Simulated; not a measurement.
# Ru4Ge4Lu4, r2SCAN: a self-consistent calculation at fixed positions

Program: an electronic-structure code (development build), plane waves with its own PAW datasets. The cell is strained, with displaced atoms. It was generated, and needn't be a real material.

## Input

Lengths are in Å, energies in eV and positions fractional. Keys for the starting density, mixing and convergence are left out.

```yaml
crystal:
  lattice:
    - [6.82562, 0.001535, -0.051315]
    - [0.000951, 4.336732, -0.033252]
    - [-0.054557, -0.057033, 7.170877]
  atoms:
    - { symbol: Ru, position: [0.159205, 0.258351, 0.560013] }
    - { symbol: Ru, position: [0.340308, 0.743504, 0.055635] }
    - { symbol: Ru, position: [0.661348, 0.259342, 0.942465] }
    - { symbol: Ru, position: [0.850447, 0.758109, 0.435404] }
    - { symbol: Ge, position: [0.789432, 0.250363, 0.616423] }
    - { symbol: Ge, position: [0.706451, 0.751867, 0.113529] }
    - { symbol: Ge, position: [0.297102, 0.236845, 0.887515] }
    - { symbol: Ge, position: [0.199242, 0.75416, 0.389766] }
    - { symbol: Lu, position: [0.49367, 0.246399, 0.314929] }
    - { symbol: Lu, position: [0.001926, 0.748899, 0.804564] }
    - { symbol: Lu, position: [0.992692, 0.245316, 0.192214] }
    - { symbol: Lu, position: [0.513473, 0.75346, 0.693086] }
kpoints:
  mp_grid: { grid: [3, 4, 3], shift: [0.0, 0.0, 0.0] }
magnetization:
  spin_polarized: false
scf:
  occupations: { method: fermi_dirac, width: 0.0969 }
  lower_state_search: "off"
hamiltonian:
  pseudopotentials: { kind: paw }
  xc: r2scan
basis:
  ecutwfc: 500
```

## Result

- Free energy: -99758.4202 eV per cell, -8313.2017 eV per atom (its zero depends on the PAW datasets)
- Energy extrapolated to zero smearing: -99758.3135 eV per cell
- Valence electrons: 220
- k-points at the start of the run: 19
- Spin: not polarised

Electrons near each atom are the smooth valence density's integral over a sphere (radii in Å: Ru 1.40, Ge 1.40, Lu 1.40). The spheres may overlap, only waves up to 11 Å⁻¹ are summed, and the values aren't ionic charges.

| Atom | Electrons |
|---|---|
| Ru 1 | 15.38 |
| Ru 2 | 15.36 |
| Ru 3 | 15.40 |
| Ru 4 | 15.41 |
| Ge 5 | 13.36 |
| Ge 6 | 13.40 |
| Ge 7 | 13.38 |
| Ge 8 | 13.42 |
| Lu 9 | 22.93 |
| Lu 10 | 22.97 |
| Lu 11 | 22.98 |
| Lu 12 | 22.96 |

Long-wave Fourier components of the smooth valence density, as its integral over the cell times exp(-iG·r), in electrons:

| h k l | d, Å | Re | Im |
|---|---|---|---|
| 0 0 1 | 7.170 | -0.85 | 0.69 |
| 1 0 0 | 6.825 | 0.97 | 1.72 |
| 1 0 -1 | 4.981 | -5.84 | 1.92 |
| 1 0 1 | 4.906 | -7.41 | -0.62 |
| 0 1 0 | 4.336 | 1.47 | 0.05 |
| 0 1 -1 | 3.736 | 26.0 | 1.35 |
| 0 1 1 | 3.685 | -27.2 | -0.46 |
| 1 1 0 | 3.660 | -0.73 | 1.32 |
| 1 -1 0 | 3.660 | 0.73 | -1.68 |
| 0 0 2 | 3.585 | -16.8 | 1.30 |
| 2 0 0 | 3.413 | 21.0 | -0.67 |
| 1 1 -1 | 3.289 | 4.07 | -1.88 |
| 1 -1 1 | 3.266 | -2.95 | 0.47 |
| 1 -1 -1 | 3.253 | -4.08 | 1.28 |

This state isn't known to be the ground state.
